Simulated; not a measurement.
# CrF3K, r2SCAN0: a self-consistent calculation at fixed positions

Program: an electronic-structure code (development build), plane waves with its own PAW datasets. The cell is a known structure type with other elements put in, at an estimated volume. It was generated, and needn't be a real material.

## Input

Lengths are in Å, energies in eV and positions fractional. Keys for the starting density, mixing and convergence are left out.

```yaml
crystal:
  lattice:
    - [4.147376, 0.0, 0.0]
    - [0.0, 4.147376, 0.0]
    - [0.0, 0.0, 4.147376]
  atoms:
    - { symbol: Cr, position: [0.5, 0.5, 0.5], spin: 3.0 }
    - { symbol: F, position: [0.0, 0.5, 0.5] }
    - { symbol: F, position: [0.5, 0.0, 0.5] }
    - { symbol: F, position: [0.5, 0.5, 0.0] }
    - { symbol: K, position: [0.0, 0.0, 0.0] }
kpoints:
  mp_grid: { grid: [4, 4, 4], shift: [0, 0, 0] }
magnetization:
  spin_polarized: true
scf:
  occupations: { method: fermi_dirac }
hamiltonian:
  pseudopotentials: { kind: paw }
  xc: r2scan0
basis:
  ecutwfc: 500
```

## Result

- Free energy: -7357.7142 eV per cell, -1471.5428 eV per atom (its zero depends on the PAW datasets)
- Energy extrapolated to zero smearing: -7357.7142 eV per cell
- Valence electrons: 44
- k-points at the start of the run: 10
- Spin: collinear
- Total spin moment of the cell: about 4.0 μB

Electrons near each atom are the smooth valence density's integral over a sphere (radii in Å: Cr 1.40, F 0.96, K 1.40). The spheres may overlap, only waves up to 11 Å⁻¹ are summed, and the values aren't ionic charges. The spin moments are the program's own, from other spheres that don't overlap.

| Atom | Electrons | Spin moment, μB |
|---|---|---|
| Cr 1 | 13.29 | 3.28 |
| F 2 | 6.79 | 0.06 |
| F 3 | 6.79 | 0.06 |
| F 4 | 6.78 | 0.01 |
| K 5 | 7.82 | 0.00 |

Long-wave Fourier components of the smooth valence density, as its integral over the cell times exp(-iG·r), in electrons:

| h k l | d, Å | Re | Im |
|---|---|---|---|
| 0 0 1 | 4.147 | -11.0 | 0.00 |
| 0 1 0 | 4.147 | -10.9 | 0.00 |
| 1 0 0 | 4.147 | -10.9 | 0.00 |
| 0 1 1 | 2.933 | 8.72 | 0.00 |
| 0 1 -1 | 2.933 | 8.72 | 0.00 |
| 1 0 1 | 2.933 | 8.72 | 0.00 |
| 1 0 -1 | 2.933 | 8.72 | 0.00 |
| 1 1 0 | 2.933 | 8.61 | 0.00 |
| 1 -1 0 | 2.933 | 8.61 | 0.00 |
| 1 1 1 | 2.394 | 10.3 | 0.00 |
| 1 1 -1 | 2.394 | 10.3 | 0.00 |
| 1 -1 1 | 2.394 | 10.3 | 0.00 |
| 1 -1 -1 | 2.394 | 10.3 | 0.00 |
| 0 0 2 | 2.074 | 22.9 | 0.00 |

This state isn't known to be the ground state. A hybrid can settle in a wrong state on a partly filled d or f shell, so these values are doubtful.
